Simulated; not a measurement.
# K2Br2, r2SCAN: a self-consistent calculation at fixed positions

Program: an electronic-structure code (development build), plane waves with its own PAW datasets. The cell is strained, with displaced atoms. It was generated, and needn't be a real material.

## Input

Lengths are in Å, energies in eV and positions fractional. Keys for the starting density, mixing and convergence are left out.

```yaml
crystal:
  lattice:
    - [-3.230922, -0.001896, 3.228758]
    - [3.234321, -1.0e-05, 3.232157]
    - [0.001886, 6.466995, -0.001906]
  atoms:
    - { symbol: K, position: [0.013574, 0.93766, 0.047453] }
    - { symbol: K, position: [0.502548, 0.499123, 0.468298] }
    - { symbol: Br, position: [0.986837, 0.024664, 0.480402] }
    - { symbol: Br, position: [0.447017, 0.506274, 0.986042] }
kpoints:
  mp_grid: { grid: [4, 4, 3], shift: [0.0, 0.0, 0.0] }
magnetization:
  spin_polarized: false
scf:
  occupations: { method: tetrahedron }
  lower_state_search: "off"
hamiltonian:
  pseudopotentials: { kind: paw }
  xc: r2scan
basis:
  ecutwfc: 500
```

## Result

- Free energy: -8678.1312 eV per cell, -2169.5328 eV per atom (its zero depends on the PAW datasets)
- Valence electrons: 32
- k-points at the start of the run: 26
- Spin: not polarised

Electrons near each atom are the smooth valence density's integral over a sphere (radii in Å: K 1.40, Br 1.40). The spheres may overlap, only waves up to 11 Å⁻¹ are summed, and the values aren't ionic charges.

| Atom | Electrons |
|---|---|
| K 1 | 7.90 |
| K 2 | 7.84 |
| Br 3 | 6.16 |
| Br 4 | 6.16 |

Long-wave Fourier components of the smooth valence density, as its integral over the cell times exp(-iG·r), in electrons:

| h k l | d, Å | Re | Im |
|---|---|---|---|
| 0 0 1 | 6.467 | -0.15 | -3.94 |
| 0 1 0 | 4.572 | -0.55 | 1.94 |
| 1 0 0 | 4.568 | 0.24 | -1.68 |
| 0 1 -1 | 3.733 | 2.50 | 4.30 |
| 0 1 1 | 3.733 | 3.64 | 1.71 |
| 1 0 -1 | 3.732 | 3.65 | -0.84 |
| 1 0 1 | 3.729 | 3.70 | -3.65 |
| 0 0 2 | 3.233 | 15.9 | 0.47 |
| 1 -1 0 | 3.233 | 16.5 | -0.57 |
| 1 1 0 | 3.231 | 17.0 | 2.29 |
| 1 -1 -1 | 2.892 | -0.07 | 0.71 |
| 1 -1 1 | 2.891 | -1.42 | -4.07 |
| 1 1 -1 | 2.891 | -0.76 | 4.91 |
| 1 1 1 | 2.889 | -0.09 | -0.06 |

This state isn't known to be the ground state.
